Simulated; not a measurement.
# GeO4Ca2, PBE: a self-consistent calculation at fixed positions

Program: an electronic-structure code (development build), plane waves with its own PAW datasets. The cell is strained, with displaced atoms. It was generated, and needn't be a real material.

## Input

Lengths are in Å, energies in eV and positions fractional. Keys for the starting density, mixing and convergence are left out.

```yaml
crystal:
  lattice:
    - [-0.105767, 3.709069, -0.031032]
    - [3.623008, -0.105767, 0.018095]
    - [1.729571, 1.85147, -5.991207]
  atoms:
    - { symbol: Ge, position: [0.987973, 0.013625, 0.999904] }
    - { symbol: O, position: [0.174165, 0.149344, 0.676632] }
    - { symbol: O, position: [0.920606, 0.881983, 0.296106] }
    - { symbol: O, position: [0.981, 0.553035, 0.985827] }
    - { symbol: O, position: [0.514957, 0.992017, 0.990513] }
    - { symbol: Ca, position: [0.324073, 0.360667, 0.286549] }
    - { symbol: Ca, position: [0.599919, 0.690643, 0.701624] }
kpoints:
  mp_grid: { grid: [5, 5, 3], shift: [0.5, 0.5, 0.5] }
magnetization:
  spin_polarized: false
scf:
  occupations: { method: fermi_dirac }
  lower_state_search: "off"
hamiltonian:
  pseudopotentials: { kind: paw }
  xc: pbe
basis:
  ecutwfc: 420
```

## Result

- Free energy: -10204.3664 eV per cell, -1457.7666 eV per atom (its zero depends on the PAW datasets)
- Energy extrapolated to zero smearing: -10204.3664 eV per cell
- Valence electrons: 58
- k-points at the start of the run: 38
- Spin: not polarised

Electrons near each atom are the smooth valence density's integral over a sphere (radii in Å: Ge 1.40, O 0.95, Ca 1.40). The spheres may overlap, only waves up to 11 Å⁻¹ are summed, and the values aren't ionic charges.

| Atom | Electrons |
|---|---|
| Ge 1 | 15.38 |
| O 2 | 5.71 |
| O 3 | 5.77 |
| O 4 | 5.93 |
| O 5 | 5.87 |
| Ca 6 | 8.66 |
| Ca 7 | 8.59 |

Long-wave Fourier components of the smooth valence density, as its integral over the cell times exp(-iG·r), in electrons:

| h k l | d, Å | Re | Im |
|---|---|---|---|
| 0 0 1 | 5.984 | 15.1 | 0.36 |
| 1 0 1 | 3.555 | 7.18 | -0.84 |
| 1 0 0 | 3.522 | 8.86 | -2.19 |
| 0 1 0 | 3.472 | 10.7 | 1.38 |
| 0 1 1 | 3.455 | 5.96 | 1.92 |
| 0 0 2 | 2.992 | 2.14 | -0.54 |
| 1 0 2 | 2.737 | 9.65 | 5.98 |
| 1 0 -1 | 2.693 | 10.8 | 6.28 |
| 0 1 -1 | 2.692 | 11.2 | 0.45 |
| 0 1 2 | 2.668 | 9.36 | -0.78 |
| 1 -1 0 | 2.666 | 18.3 | 2.46 |
| 1 1 1 | 2.517 | 17.4 | -0.89 |
| 1 -1 1 | 2.452 | -5.68 | -1.67 |
| 1 -1 -1 | 2.419 | -2.39 | 1.16 |

This state isn't known to be the ground state.
